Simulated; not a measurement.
# Pd5Sr, a composed functional: a self-consistent calculation at fixed positions

Program: an electronic-structure code (development build), plane waves with its own PAW datasets. The cell is strained, with displaced atoms. It was generated, and needn't be a real material.

## Input

Lengths are in Å, energies in eV and positions fractional. Keys for the starting density, mixing and convergence are left out.

```yaml
crystal:
  lattice:
    - [2.760508, 4.752116, 0.037678]
    - [-2.734288, 4.736978, 0.126319]
    - [-0.072342, 0.077273, 4.540419]
  atoms:
    - { symbol: Pd, position: [0.333424, 0.341273, 0.016124] }
    - { symbol: Pd, position: [0.672911, 0.6818, 0.994611] }
    - { symbol: Pd, position: [0.504486, 0.485602, 0.502341] }
    - { symbol: Pd, position: [0.511783, 0.999239, 0.501531] }
    - { symbol: Pd, position: [0.006706, 0.506802, 0.484987] }
    - { symbol: Sr, position: [0.007192, 0.002709, 0.987932] }
kpoints:
  mp_grid: { grid: [4, 4, 4], shift: [0.0, 0.0, 0.0] }
magnetization:
  spin_polarized: false
scf:
  occupations: { method: fermi_dirac }
  lower_state_search: "off"
hamiltonian:
  pseudopotentials: { kind: paw }
  xc:
    exchange: { pbe: { weight: 1.0, kappa: 0.631, mu: 0.1756 } }
    correlation: lda
basis:
  ecutwfc: 420
```

## Result

- Free energy: -38502.8085 eV per cell, -6417.1347 eV per atom (its zero depends on the PAW datasets)
- Energy extrapolated to zero smearing: -38502.7282 eV per cell
- Valence electrons: 100
- k-points at the start of the run: 36
- Spin: not polarised

Electrons near each atom are the smooth valence density's integral over a sphere (radii in Å: Pd 1.40, Sr 1.40). The spheres may overlap, only waves up to 11 Å⁻¹ are summed, and the values aren't ionic charges.

| Atom | Electrons |
|---|---|
| Pd 1 | 17.29 |
| Pd 2 | 17.26 |
| Pd 3 | 17.28 |
| Pd 4 | 17.30 |
| Pd 5 | 17.29 |
| Sr 6 | 8.04 |

Long-wave Fourier components of the smooth valence density, as its integral over the cell times exp(-iG·r), in electrons:

| h k l | d, Å | Re | Im |
|---|---|---|---|
| 1 0 0 | 4.766 | -22.6 | 0.88 |
| 1 1 0 | 4.742 | -24.0 | 4.30 |
| 0 1 0 | 4.740 | -22.4 | 0.29 |
| 0 0 1 | 4.537 | -7.98 | -1.51 |
| 0 1 1 | 3.354 | 4.25 | 3.43 |
| 1 1 1 | 3.336 | 5.81 | 0.11 |
| 1 0 -1 | 3.304 | 7.11 | -0.04 |
| 1 0 1 | 3.269 | 4.01 | -1.34 |
| 1 1 -1 | 3.223 | 2.51 | -3.72 |
| 0 1 -1 | 3.206 | 6.72 | -0.62 |
| 2 1 0 | 2.748 | 14.6 | -3.40 |
| 1 -1 0 | 2.746 | 14.7 | 0.60 |
| 1 2 0 | 2.733 | 14.4 | -6.17 |
| 1 2 1 | 2.390 | 31.1 | -2.81 |

This state isn't known to be the ground state.
